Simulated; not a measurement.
# Pb3Ce, r2SCAN: a self-consistent calculation at fixed positions

Program: an electronic-structure code (development build), plane waves with its own PAW datasets. The cell is disordered. It was generated, and needn't be a real material.

## Input

Lengths are in Å, energies in eV and positions fractional. Keys for the starting density, mixing and convergence are left out.

```yaml
crystal:
  lattice:
    - [5.202732, -0.376296, 0.02132]
    - [0.53642, 4.265307, 0.609781]
    - [-1.092347, -0.403509, 5.223664]
  atoms:
    - { symbol: Pb, position: [0.799775, 0.59967, 0.381083] }
    - { symbol: Pb, position: [0.880952, 0.237263, 0.920048] }
    - { symbol: Pb, position: [0.402863, 0.151561, 0.244479] }
    - { symbol: Ce, position: [0.362947, 0.717692, 0.750372] }
kpoints:
  mp_grid: { grid: [4, 4, 4], shift: [0.5, 0.0, 0.5] }
magnetization:
  spin_polarized: false
scf:
  occupations: { method: fermi_dirac }
  lower_state_search: standard
hamiltonian:
  pseudopotentials: { kind: paw }
  xc: r2scan
basis:
  ecutwfc: 500
```

## Result

- Free energy: -42352.7623 eV per cell, -10588.1906 eV per atom (its zero depends on the PAW datasets)
- Energy extrapolated to zero smearing: -42352.6345 eV per cell
- Valence electrons: 54
- k-points at the start of the run: 32
- Spin: not polarised

Electrons near each atom are the smooth valence density's integral over a sphere (radii in Å: Pb 1.40, Ce 1.40). The spheres may overlap, only waves up to 11 Å⁻¹ are summed, and the values aren't ionic charges.

| Atom | Electrons |
|---|---|
| Pb 1 | 12.15 |
| Pb 2 | 12.13 |
| Pb 3 | 12.20 |
| Ce 4 | 9.30 |

Long-wave Fourier components of the smooth valence density, as its integral over the cell times exp(-iG·r), in electrons:

| h k l | d, Å | Re | Im |
|---|---|---|---|
| 0 0 1 | 5.244 | 1.99 | -4.92 |
| 1 0 0 | 5.107 | -2.95 | 5.39 |
| 0 1 0 | 4.331 | -2.95 | -5.31 |
| 1 0 -1 | 4.082 | 1.11 | -6.08 |
| 0 1 1 | 3.423 | 0.99 | -12.4 |
| 1 1 0 | 3.408 | -3.86 | -10.5 |
| 1 0 1 | 3.345 | 5.07 | 3.56 |
| 0 1 -1 | 3.261 | 10.1 | -9.87 |
| 1 -1 0 | 3.207 | -5.60 | -5.48 |
| 1 1 -1 | 2.987 | 4.92 | -18.8 |
| 1 -1 -1 | 2.954 | 12.8 | 16.3 |
| 1 1 1 | 2.744 | 11.8 | 14.9 |
| 0 0 2 | 2.622 | -5.86 | 11.4 |
| 1 -1 1 | 2.560 | -19.9 | 3.25 |

This state isn't known to be the ground state.
